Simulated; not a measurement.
# Rh3H2, PBE: a self-consistent calculation at fixed positions

Program: an electronic-structure code (development build), plane waves with its own PAW datasets. The cell is a crystal's, with a point defect. It was generated, and needn't be a real material.

## Input

Lengths are in Å, energies in eV and positions fractional. Keys for the starting density, mixing and convergence are left out.

```yaml
crystal:
  lattice:
    - [-3.342212, -0.085399, 4.310919]
    - [1.604998, -1.78523, 2.136791]
    - [1.592424, 1.674683, 2.058655]
  atoms:
    - { symbol: Rh, position: [0.118081, 0.595455, 0.632801] }
    - { symbol: Rh, position: [0.598713, 0.095722, 0.085833] }
    - { symbol: Rh, position: [0.874419, 0.407216, 0.275304] }
    - { symbol: H, position: [0.0288, 0.012659, 0.94795] }
    - { symbol: H, position: [0.579245, 0.460118, 0.490228] }
kpoints:
  mp_grid: { grid: [4, 6, 6], shift: [0.5, 0.5, 0.0] }
magnetization:
  spin_polarized: false
scf:
  occupations: { method: gaussian, width: 0.0103 }
  lower_state_search: "off"
hamiltonian:
  pseudopotentials: { kind: paw }
  xc: pbe
basis:
  ecutwfc: 420
```

## Result

- Free energy: -19234.4138 eV per cell, -3846.8828 eV per atom (its zero depends on the PAW datasets)
- Energy extrapolated to zero smearing: -19234.4136 eV per cell
- Valence electrons: 53
- k-points at the start of the run: 72
- Spin: not polarised

Electrons near each atom are the smooth valence density's integral over a sphere (radii in Å: Rh 1.40, H 0.66). The spheres may overlap, only waves up to 11 Å⁻¹ are summed, and the values aren't ionic charges.

| Atom | Electrons |
|---|---|
| Rh 1 | 17.02 |
| Rh 2 | 16.70 |
| Rh 3 | 17.77 |
| H 4 | 0.69 |
| H 5 | 0.78 |

Long-wave Fourier components of the smooth valence density, as its integral over the cell times exp(-iG·r), in electrons:

| h k l | d, Å | Re | Im |
|---|---|---|---|
| 1 0 0 | 5.270 | 9.14 | 9.16 |
| 0 1 0 | 2.907 | -8.66 | -5.98 |
| 0 0 1 | 2.816 | 0.27 | -7.47 |
| 1 1 0 | 2.744 | -6.47 | 8.96 |
| 2 0 0 | 2.635 | 4.65 | -9.63 |
| 1 0 1 | 2.623 | 2.90 | 10.4 |
| 1 1 1 | 2.566 | -12.1 | 4.86 |
| 0 1 1 | 2.548 | 2.35 | -8.80 |
| 1 -1 0 | 2.385 | -24.3 | -0.83 |
| 1 0 -1 | 2.365 | -22.7 | 4.28 |
| 2 1 0 | 2.135 | 5.68 | -6.58 |
| 2 1 1 | 2.124 | -18.3 | -10.1 |
| 1 -1 -1 | 2.093 | 1.88 | -5.43 |
| 2 0 1 | 2.056 | 10.3 | -2.39 |

This state isn't known to be the ground state.
